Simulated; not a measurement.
# K2TiF6, a composed functional: a self-consistent calculation at fixed positions

Program: an electronic-structure code (development build), plane waves with its own PAW datasets. The cell is a slab in vacuum. It was generated, and needn't be a real material.

## Input

Lengths are in Å, energies in eV and positions fractional. Keys for the starting density, mixing and convergence are left out.

```yaml
crystal:
  lattice:
    - [4.403702, 0.0, 0.0]
    - [0.106305, -5.719613, 0.0]
    - [0.0, 0.0, 20.5040222]
  atoms:
    - { symbol: K, position: [0.742742, 0.751738, 0.58544719] }
    - { symbol: K, position: [0.302354, 0.775213, 0.42448939] }
    - { symbol: Ti, position: [0.000705, 0.265202, 0.50030532] }
    - { symbol: F, position: [0.205015, 0.472372, 0.54610605] }
    - { symbol: F, position: [0.217864, 0.234838, 0.41455281] }
    - { symbol: F, position: [0.186864, 0.999154, 0.54024363] }
    - { symbol: F, position: [0.776468, 0.232439, 0.57635434] }
    - { symbol: F, position: [0.737832, 0.015406, 0.45400119] }
    - { symbol: F, position: [0.805995, 0.492943, 0.46148621] }
kpoints:
  mp_grid: { grid: [4, 3, 1], shift: [0.5, 0.0, 0.0] }
magnetization:
  spin_polarized: true
scf:
  occupations: { method: fermi_dirac }
hamiltonian:
  pseudopotentials: { kind: paw }
  xc: { exchange: { pbe: 0.33, rpbe: 0.67 }, correlation: pbe }
efield:
  axis: 3
  dipole_correction: true
basis:
  ecutwfc: 420
```

## Result

- Free energy: -10453.2895 eV per cell, -1161.4766 eV per atom (its zero depends on the PAW datasets)
- Energy extrapolated to zero smearing: -10453.2895 eV per cell
- Valence electrons: 72
- k-points at the start of the run: 6
- Spin: collinear, with every site's spin moment under 0.01 μB

Electrons near each atom are the smooth valence density's integral over a sphere (radii in Å: K 1.40, Ti 1.40, F 0.96). The spheres may overlap, only waves up to 11 Å⁻¹ are summed, and the values aren't ionic charges.

| Atom | Electrons |
|---|---|
| K 1 | 7.81 |
| K 2 | 7.84 |
| Ti 3 | 12.59 |
| F 4 | 6.77 |
| F 5 | 6.68 |
| F 6 | 6.74 |
| F 7 | 6.73 |
| F 8 | 6.70 |
| F 9 | 6.77 |

Long-wave Fourier components of the smooth valence density, as its integral over the cell times exp(-iG·r), in electrons:

| h k l | d, Å | Re | Im |
|---|---|---|---|
| 0 0 1 | 20.504 | -66.4 | 0.17 |
| 0 0 2 | 10.252 | 51.2 | -0.26 |
| 0 0 3 | 6.835 | -30.6 | 0.24 |
| 0 1 0 | 5.720 | 1.92 | -10.9 |
| 0 1 1 | 5.509 | -2.26 | 9.79 |
| 0 1 -1 | 5.509 | -0.88 | 11.8 |
| 0 0 4 | 5.126 | 9.91 | -0.14 |
| 0 1 2 | 4.995 | 1.41 | -8.76 |
| 0 1 -2 | 4.995 | -0.14 | -12.1 |
| 1 0 0 | 4.403 | 14.7 | 0.69 |
| 0 1 3 | 4.386 | 0.61 | 7.85 |
| 0 1 -3 | 4.386 | 0.60 | 11.7 |
| 1 0 1 | 4.305 | -20.1 | 0.76 |
| 1 0 -1 | 4.305 | -8.65 | -2.01 |

This state isn't known to be the ground state.
